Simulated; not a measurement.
# O2HgK2, a composed functional: a self-consistent calculation at fixed positions

Program: an electronic-structure code (development build), plane waves with its own PAW datasets. The cell is a known structure type with other elements put in, at an estimated volume. It was generated, and needn't be a real material.

## Input

Lengths are in Å, energies in eV and positions fractional. Keys for the starting density, mixing and convergence are left out.

```yaml
crystal:
  lattice:
    - [0.0, 4.174587, 0.0]
    - [4.174587, 0.0, 0.0]
    - [2.087293, 2.087293, -6.962443]
  atoms:
    - { symbol: O, position: [0.136, 0.136, 0.728] }
    - { symbol: O, position: [0.864, 0.864, 0.272] }
    - { symbol: Hg, position: [0.0, 0.0, 0.0] }
    - { symbol: K, position: [0.343, 0.343, 0.314] }
    - { symbol: K, position: [0.657, 0.657, 0.686] }
kpoints:
  mp_grid: { grid: [5, 5, 3], shift: [0.5, 0.5, 0.5] }
magnetization:
  spin_polarized: false
scf:
  occupations: { method: fermi_dirac }
  lower_state_search: "off"
hamiltonian:
  pseudopotentials: { kind: paw }
  xc:
    exchange: { pbe: { weight: 1.0, kappa: 0.903, mu: 0.1647 } }
    correlation: { pbe: { weight: 1.0, beta: 0.0528 } }
basis:
  ecutwfc: 420
```

## Result

- Free energy: -17916.0905 eV per cell, -3583.2181 eV per atom (its zero depends on the PAW datasets)
- Energy extrapolated to zero smearing: -17916.0905 eV per cell
- Valence electrons: 50
- k-points at the start of the run: 24
- Spin: not polarised

Electrons near each atom are the smooth valence density's integral over a sphere (radii in Å: O 0.95, Hg 1.40, K 1.40). The spheres may overlap, only waves up to 11 Å⁻¹ are summed, and the values aren't ionic charges.

| Atom | Electrons |
|---|---|
| O 1 | 5.61 |
| O 2 | 5.61 |
| Hg 3 | 19.12 |
| K 4 | 7.82 |
| K 5 | 7.82 |

Long-wave Fourier components of the smooth valence density, as its integral over the cell times exp(-iG·r), in electrons:

| h k l | d, Å | Re | Im |
|---|---|---|---|
| 0 0 1 | 6.962 | 10.3 | 0.00 |
| 0 1 1 | 3.999 | 15.1 | 0.00 |
| 1 0 1 | 3.999 | 15.1 | 0.00 |
| 0 1 0 | 3.999 | 15.1 | 0.00 |
| 1 0 0 | 3.999 | 15.1 | 0.00 |
| 0 0 2 | 3.481 | -3.79 | 0.00 |
| 0 1 2 | 3.104 | 15.3 | 0.00 |
| 1 0 2 | 3.104 | 15.3 | 0.00 |
| 0 1 -1 | 3.104 | 15.3 | 0.00 |
| 1 0 -1 | 3.104 | 15.3 | 0.00 |
| 1 1 1 | 2.952 | 31.1 | 0.00 |
| 1 -1 0 | 2.952 | 31.1 | 0.00 |
| 1 1 0 | 2.718 | 6.55 | 0.00 |
| 1 1 2 | 2.718 | 6.55 | 0.00 |

This state isn't known to be the ground state.
